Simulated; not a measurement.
# As4Ru2, r2SCAN: a self-consistent calculation at fixed positions

Program: an electronic-structure code (development build), plane waves with its own PAW datasets. The cell is a crystal's, with a point defect. It was generated, and needn't be a real material.

## Input

Lengths are in Å, energies in eV and positions fractional. Keys for the starting density, mixing and convergence are left out.

```yaml
crystal:
  lattice:
    - [5.362957, 0.127129, -0.015753]
    - [0.144823, 6.200736, 0.196937]
    - [-0.008615, 0.094545, 2.948743]
  atoms:
    - { symbol: As, position: [0.987038, 0.992432, 0.992595] }
    - { symbol: Ru, position: [0.489106, 0.506731, 0.441863] }
    - { symbol: Ru, position: [0.171379, 0.354794, 0.033393] }
    - { symbol: As, position: [0.84398, 0.638354, 0.989554] }
    - { symbol: As, position: [0.65351, 0.100111, 0.530674] }
    - { symbol: As, position: [0.319888, 0.854316, 0.520875] }
kpoints:
  mp_grid: { grid: [4, 3, 6], shift: [0.0, 0.5, 0.0] }
magnetization:
  spin_polarized: false
scf:
  occupations: { method: fermi_dirac }
  lower_state_search: "off"
hamiltonian:
  pseudopotentials: { kind: paw }
  xc: r2scan
basis:
  ecutwfc: 500
```

## Result

- Free energy: -31235.9482 eV per cell, -5205.9914 eV per atom (its zero depends on the PAW datasets)
- Energy extrapolated to zero smearing: -31235.8779 eV per cell
- Valence electrons: 92
- k-points at the start of the run: 38
- Spin: not polarised

Electrons near each atom are the smooth valence density's integral over a sphere (radii in Å: As 1.40, Ru 1.40). The spheres may overlap, only waves up to 11 Å⁻¹ are summed, and the values aren't ionic charges.

| Atom | Electrons |
|---|---|
| As 1 | 14.73 |
| Ru 2 | 15.47 |
| Ru 3 | 15.29 |
| As 4 | 14.35 |
| As 5 | 14.37 |
| As 6 | 14.48 |

Long-wave Fourier components of the smooth valence density, as its integral over the cell times exp(-iG·r), in electrons:

| h k l | d, Å | Re | Im |
|---|---|---|---|
| 0 1 0 | 6.186 | 1.03 | 3.08 |
| 1 0 0 | 5.358 | 0.17 | -2.10 |
| 1 1 0 | 4.149 | 5.86 | 3.83 |
| 1 -1 0 | 3.958 | 8.95 | 2.70 |
| 0 2 0 | 3.093 | 16.5 | -0.23 |
| 0 0 1 | 2.944 | 0.60 | -1.09 |
| 1 2 0 | 2.735 | 28.8 | 7.11 |
| 0 1 1 | 2.727 | -8.55 | 5.04 |
| 2 0 0 | 2.679 | 0.21 | 2.43 |
| 1 -2 0 | 2.626 | -31.3 | 3.51 |
| 0 1 -1 | 2.595 | -5.06 | -7.56 |
| 1 0 -1 | 2.589 | 37.1 | 1.05 |
| 1 0 1 | 2.572 | 31.8 | 3.85 |
| 2 1 0 | 2.502 | -22.2 | -4.31 |

This state isn't known to be the ground state.
